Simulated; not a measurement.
# CoSmTl3, r2SCAN: a self-consistent calculation at fixed positions

Program: an electronic-structure code (development build), plane waves with its own PAW datasets. The cell is a known structure type with other elements put in, at an estimated volume. It was generated, and needn't be a real material.

## Input

Lengths are in Å, energies in eV and positions fractional. Keys for the starting density, mixing and convergence are left out.

```yaml
crystal:
  lattice:
    - [4.740998, 0.0, 0.0]
    - [0.0, 4.740998, 0.0]
    - [0.0, 0.0, 4.740998]
  atoms:
    - { symbol: Co, position: [0.5, 0.5, 0.5] }
    - { symbol: Sm, position: [0.0, 0.0, 0.0] }
    - { symbol: Tl, position: [0.5, 0.5, 0.0] }
    - { symbol: Tl, position: [0.0, 0.5, 0.5] }
    - { symbol: Tl, position: [0.5, 0.0, 0.5] }
kpoints:
  mp_grid: { grid: [4, 4, 4], shift: [0.5, 0.5, 0.5] }
magnetization:
  spin_polarized: false
scf:
  occupations: { method: fermi_dirac }
  lower_state_search: standard
hamiltonian:
  pseudopotentials: { kind: paw }
  xc: r2scan
basis:
  ecutwfc: 500
```

## Result

- Free energy: -47759.4993 eV per cell, -9551.8999 eV per atom (its zero depends on the PAW datasets)
- Energy extrapolated to zero smearing: -47759.4386 eV per cell
- Valence electrons: 72
- k-points at the start of the run: 32 (the crystal's symmetry wasn't imposed)
- Spin: not polarised

Electrons near each atom are the smooth valence density's integral over a sphere (radii in Å: Co 1.39, Sm 1.40, Tl 1.40). The spheres may overlap, only waves up to 11 Å⁻¹ are summed, and the values aren't ionic charges.

| Atom | Electrons |
|---|---|
| Co 1 | 17.60 |
| Sm 2 | 13.75 |
| Tl 3 | 11.60 |
| Tl 4 | 11.60 |
| Tl 5 | 11.60 |

Long-wave Fourier components of the smooth valence density, as its integral over the cell times exp(-iG·r), in electrons:

| h k l | d, Å | Re | Im |
|---|---|---|---|
| 0 0 1 | 4.741 | -12.9 | 0.00 |
| 0 1 0 | 4.741 | -12.9 | 0.00 |
| 1 0 0 | 4.741 | -12.9 | 0.00 |
| 0 1 1 | 3.352 | 15.2 | 0.00 |
| 0 1 -1 | 3.352 | 15.2 | 0.00 |
| 1 0 1 | 3.352 | 15.2 | 0.00 |
| 1 0 -1 | 3.352 | 15.2 | 0.00 |
| 1 1 0 | 3.352 | 15.2 | 0.00 |
| 1 -1 0 | 3.352 | 15.2 | 0.00 |
| 1 1 1 | 2.737 | 14.4 | 0.00 |
| 1 1 -1 | 2.737 | 14.4 | 0.00 |
| 1 -1 1 | 2.737 | 14.4 | 0.00 |
| 1 -1 -1 | 2.737 | 14.4 | 0.00 |
| 0 0 2 | 2.370 | 32.9 | 0.00 |

This state isn't known to be the ground state.
